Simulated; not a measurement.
# Br2F6Mo2, a composed functional: a self-consistent calculation at fixed positions

Program: an electronic-structure code (development build), plane waves with its own PAW datasets. The cell is a known structure type with other elements put in, at an estimated volume. It was generated, and needn't be a real material.

## Input

Lengths are in Å, energies in eV and positions fractional. Keys for the starting density, mixing and convergence are left out.

```yaml
crystal:
  lattice:
    - [-2.91928516, 2.91928516, 3.90695128]
    - [2.91928516, -2.91928516, 3.90695128]
    - [2.91928516, 2.91928516, -3.90695128]
  atoms:
    - { symbol: Br, position: [0.0, 0.0, 0.0] }
    - { symbol: Br, position: [0.5, 0.5, 0.0] }
    - { symbol: F, position: [0.72768, 0.22768, 0.95536] }
    - { symbol: F, position: [0.22768, 0.27232, 0.5] }
    - { symbol: F, position: [0.27232, 0.77232, 0.04464] }
    - { symbol: F, position: [0.77232, 0.72768, 0.5] }
    - { symbol: Mo, position: [0.5, 0.0, 0.5] }
    - { symbol: Mo, position: [0.0, 0.5, 0.5] }
    - { symbol: F, position: [0.75, 0.25, 0.5] }
    - { symbol: F, position: [0.25, 0.75, 0.5] }
kpoints:
  mp_grid: { grid: [4, 4, 4], shift: [0.5, 0.5, 0.5] }
magnetization:
  spin_polarized: false
scf:
  occupations: { method: cold, width: 0.2549 }
  lower_state_search: "off"
hamiltonian:
  pseudopotentials: { kind: paw }
  xc: { exchange: { pbe: 0.49, rpbe: 0.51 }, correlation: lyp }
basis:
  ecutwfc: 420
```

## Result

- Free energy: -20333.8031 eV per cell, -2033.3803 eV per atom (its zero depends on the PAW datasets)
- Energy extrapolated to zero smearing: -20333.8016 eV per cell
- Valence electrons: 84
- k-points at the start of the run: 11
- Spin: not polarised

Electrons near each atom are the smooth valence density's integral over a sphere (radii in Å: Br 1.40, F 0.96, Mo 1.40). The spheres may overlap, only waves up to 11 Å⁻¹ are summed, and the values aren't ionic charges.

| Atom | Electrons |
|---|---|
| Br 1 | 6.52 |
| Br 2 | 6.52 |
| F 3 | 6.89 |
| F 4 | 6.89 |
| F 5 | 6.89 |
| F 6 | 6.89 |
| Mo 7 | 13.36 |
| Mo 8 | 13.36 |
| F 9 | 6.81 |
| F 10 | 6.81 |

Long-wave Fourier components of the smooth valence density, as its integral over the cell times exp(-iG·r), in electrons:

| h k l | d, Å | Re | Im |
|---|---|---|---|
| 0 0 1 | 4.128 | -23.6 | 0.00 |
| 1 -1 0 | 4.128 | -23.6 | 0.00 |
| 1 1 -1 | 3.907 | 39.0 | 0.00 |
| 1 -1 1 | 2.919 | 10.8 | 0.00 |
| 1 -1 -1 | 2.919 | 10.8 | 0.00 |
| 0 2 -1 | 2.838 | 0.59 | 0.00 |
| 1 1 0 | 2.838 | 0.59 | 0.00 |
| 1 1 -2 | 2.838 | 0.59 | 0.00 |
| 2 0 -1 | 2.838 | 0.59 | 0.00 |
| 0 1 1 | 2.477 | 5.22 | 0.00 |
| 0 1 -2 | 2.477 | -5.22 | 0.00 |
| 1 0 1 | 2.477 | -5.22 | 0.00 |
| 1 0 -2 | 2.477 | 5.22 | 0.00 |
| 1 -2 0 | 2.477 | -5.22 | 0.00 |

This state isn't known to be the ground state.
